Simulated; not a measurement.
# KCd4P3, PBEsol: a self-consistent calculation at fixed positions

Program: an electronic-structure code (development build), plane waves with its own PAW datasets. The cell matches entry 4326069 of the Crystallography Open Database, at 1.015 times its volume per atom.

## Input

Lengths are in Å, energies in eV and positions fractional. Keys for the starting density, mixing and convergence are left out.

```yaml
crystal:
  lattice:
    - [4.37494, 0.0, 0.0]
    - [-2.18747, 3.788815, 0.0]
    - [-2.18747, 1.262938, 11.852025]
  atoms:
    - { symbol: K, position: [0.5, 0.5, 0.5] }
    - { symbol: Cd, position: [0.09027, 0.90973, 0.27081] }
    - { symbol: Cd, position: [0.90973, 0.09027, 0.72919] }
    - { symbol: Cd, position: [0.30177, 0.69823, 0.90531] }
    - { symbol: Cd, position: [0.69823, 0.30177, 0.09469] }
    - { symbol: P, position: [0.22904, 0.77096, 0.68712] }
    - { symbol: P, position: [0.77096, 0.22904, 0.31288] }
    - { symbol: P, position: [0.0, 0.0, 0.0] }
kpoints:
  mp_grid: { grid: [5, 5, 2], shift: [0.0, 0.0, 0.0] }
magnetization:
  spin_polarized: false
scf:
  occupations: { method: fermi_dirac }
  lower_state_search: "off"
hamiltonian:
  pseudopotentials: { kind: paw }
  xc: pbesol
basis:
  ecutwfc: 420
```

## Result

- Free energy: -36473.8056 eV per cell, -4559.2257 eV per atom (its zero depends on the PAW datasets)
- Energy extrapolated to zero smearing: -36473.7965 eV per cell
- Valence electrons: 104
- k-points at the start of the run: 18
- Spin: not polarised

Electrons near each atom are the smooth valence density's integral over a sphere (radii in Å: K 1.40, Cd 1.40, P 1.39). The spheres may overlap, only waves up to 11 Å⁻¹ are summed, and the values aren't ionic charges.

| Atom | Electrons |
|---|---|
| K 1 | 7.85 |
| Cd 2 | 18.79 |
| Cd 3 | 18.79 |
| Cd 4 | 18.71 |
| Cd 5 | 18.71 |
| P 6 | 4.48 |
| P 7 | 4.48 |
| P 8 | 4.37 |

Long-wave Fourier components of the smooth valence density, as its integral over the cell times exp(-iG·r), in electrons:

| h k l | d, Å | Re | Im |
|---|---|---|---|
| 0 0 1 | 11.852 | 19.6 | 0.00 |
| 0 0 2 | 5.926 | -15.4 | 0.00 |
| 0 0 3 | 3.951 | 7.33 | 0.00 |
| 1 0 0 | 3.768 | 13.4 | 0.00 |
| 0 1 0 | 3.768 | 13.4 | 0.00 |
| 1 -1 -1 | 3.768 | 13.4 | 0.00 |
| 1 0 -1 | 3.706 | -7.83 | 0.00 |
| 1 -1 0 | 3.706 | -7.83 | 0.00 |
| 0 1 1 | 3.706 | -7.83 | 0.00 |
| 0 1 -1 | 3.485 | 1.17 | 0.00 |
| 1 0 1 | 3.485 | 1.17 | 0.00 |
| 1 -1 -2 | 3.485 | 1.17 | 0.00 |
| 1 0 -2 | 3.344 | -56.6 | 0.00 |
| 1 -1 1 | 3.344 | -56.6 | 0.00 |

This state isn't known to be the ground state.
